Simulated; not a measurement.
# TiO3La, r2SCAN: a self-consistent calculation at fixed positions

Program: an electronic-structure code (development build), plane waves with its own PAW datasets. The cell is a known structure type with other elements put in, at an estimated volume. It was generated, and needn't be a real material.

## Input

Lengths are in Å, energies in eV and positions fractional. Keys for the starting density, mixing and convergence are left out.

```yaml
crystal:
  lattice:
    - [4.09145133, 0.0, 0.0]
    - [0.0, 4.09145133, 0.0]
    - [0.0, 0.0, 4.09145133]
  atoms:
    - { symbol: Ti, position: [0.0, 0.0, 0.0], spin: 1.0 }
    - { symbol: O, position: [0.5, 0.0, 0.0] }
    - { symbol: O, position: [0.0, 0.5, 0.0] }
    - { symbol: O, position: [0.0, 0.0, 0.5] }
    - { symbol: La, position: [0.5, 0.5, 0.5] }
kpoints:
  mp_grid: { grid: [5, 5, 5], shift: [0.5, 0.5, 0.5] }
magnetization:
  spin_polarized: true
scf:
  occupations: { method: fermi_dirac, width: 0.021 }
hamiltonian:
  pseudopotentials: { kind: paw }
  xc: r2scan
basis:
  ecutwfc: 500
```

## Result

- Free energy: -10483.9645 eV per cell, -2096.7929 eV per atom (its zero depends on the PAW datasets)
- Energy extrapolated to zero smearing: -10483.9627 eV per cell
- Valence electrons: 41
- k-points at the start of the run: 10
- Spin: collinear, with every site's spin moment under 0.01 μB

Electrons near each atom are the smooth valence density's integral over a sphere (radii in Å: Ti 1.40, O 0.95, La 1.40). The spheres may overlap, only waves up to 11 Å⁻¹ are summed, and the values aren't ionic charges.

| Atom | Electrons |
|---|---|
| Ti 1 | 11.48 |
| O 2 | 5.70 |
| O 3 | 5.70 |
| O 4 | 5.70 |
| La 5 | 8.01 |

Long-wave Fourier components of the smooth valence density, as its integral over the cell times exp(-iG·r), in electrons:

| h k l | d, Å | Re | Im |
|---|---|---|---|
| 0 0 1 | 4.091 | 8.07 | 0.00 |
| 0 1 0 | 4.091 | 8.07 | 0.00 |
| 1 0 0 | 4.091 | 8.07 | 0.00 |
| 0 1 1 | 2.893 | 6.31 | 0.00 |
| 0 1 -1 | 2.893 | 6.31 | 0.00 |
| 1 0 1 | 2.893 | 6.31 | 0.00 |
| 1 0 -1 | 2.893 | 6.31 | 0.00 |
| 1 1 0 | 2.893 | 6.31 | 0.00 |
| 1 -1 0 | 2.893 | 6.31 | 0.00 |
| 1 1 1 | 2.362 | -7.81 | 0.00 |
| 1 1 -1 | 2.362 | -7.81 | 0.00 |
| 1 -1 1 | 2.362 | -7.81 | 0.00 |
| 1 -1 -1 | 2.362 | -7.81 | 0.00 |
| 0 0 2 | 2.046 | 15.8 | 0.00 |

This state isn't known to be the ground state.
